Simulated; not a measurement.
# I2O2Cl2, r2SCAN: a self-consistent calculation at fixed positions

Program: an electronic-structure code (development build), plane waves with its own PAW datasets. The cell is disordered. It was generated, and needn't be a real material.

## Input

Lengths are in Å, energies in eV and positions fractional. Keys for the starting density, mixing and convergence are left out.

```yaml
crystal:
  lattice:
    - [3.78687, -0.19947, -0.192804]
    - [0.333007, 4.972115, -0.071269]
    - [0.884564, 0.363427, 6.389582]
  atoms:
    - { symbol: I, position: [0.934732, 0.787884, 0.33068] }
    - { symbol: I, position: [0.40077, 0.507138, 0.703735] }
    - { symbol: O, position: [0.38945, 0.01473, 0.564163] }
    - { symbol: O, position: [0.677064, 0.290858, 0.354321] }
    - { symbol: Cl, position: [0.873019, 0.92254, 0.836094] }
    - { symbol: Cl, position: [0.208071, 0.29699, 0.12727] }
kpoints:
  mp_grid: { grid: [5, 4, 3], shift: [0.0, 0.0, 0.0] }
magnetization:
  spin_polarized: false
scf:
  occupations: { method: fermi_dirac }
  lower_state_search: "off"
hamiltonian:
  pseudopotentials: { kind: paw }
  xc: r2scan
basis:
  ecutwfc: 500
```

## Result

- Free energy: -18348.8153 eV per cell, -3058.1359 eV per atom (its zero depends on the PAW datasets)
- Energy extrapolated to zero smearing: -18348.7080 eV per cell
- Valence electrons: 60
- k-points at the start of the run: 31
- Spin: not polarised

Electrons near each atom are the smooth valence density's integral over a sphere (radii in Å: I 1.40, O 0.95, Cl 1.28). The spheres may overlap, only waves up to 11 Å⁻¹ are summed, and the values aren't ionic charges.

| Atom | Electrons |
|---|---|
| I 1 | 14.75 |
| I 2 | 14.74 |
| O 3 | 5.29 |
| O 4 | 5.28 |
| Cl 5 | 6.07 |
| Cl 6 | 6.03 |

Long-wave Fourier components of the smooth valence density, as its integral over the cell times exp(-iG·r), in electrons:

| h k l | d, Å | Re | Im |
|---|---|---|---|
| 0 0 1 | 6.430 | -12.7 | -0.14 |
| 0 1 0 | 4.977 | -3.12 | 5.48 |
| 0 1 1 | 4.035 | 0.60 | -11.2 |
| 0 1 -1 | 3.844 | -1.59 | 2.15 |
| 1 0 0 | 3.784 | -0.34 | -1.95 |
| 1 0 1 | 3.386 | 13.5 | -16.6 |
| 0 0 2 | 3.215 | -14.2 | 3.78 |
| 1 0 -1 | 3.149 | -4.71 | 13.4 |
| 1 1 0 | 3.028 | 4.83 | 17.2 |
| 1 -1 0 | 2.997 | 13.6 | -4.81 |
| 1 1 1 | 2.847 | -0.25 | 4.78 |
| 0 1 2 | 2.764 | 0.39 | 1.30 |
| 1 -1 1 | 2.754 | -9.52 | 11.8 |
| 1 -1 -1 | 2.680 | 15.2 | 3.63 |

This state isn't known to be the ground state.
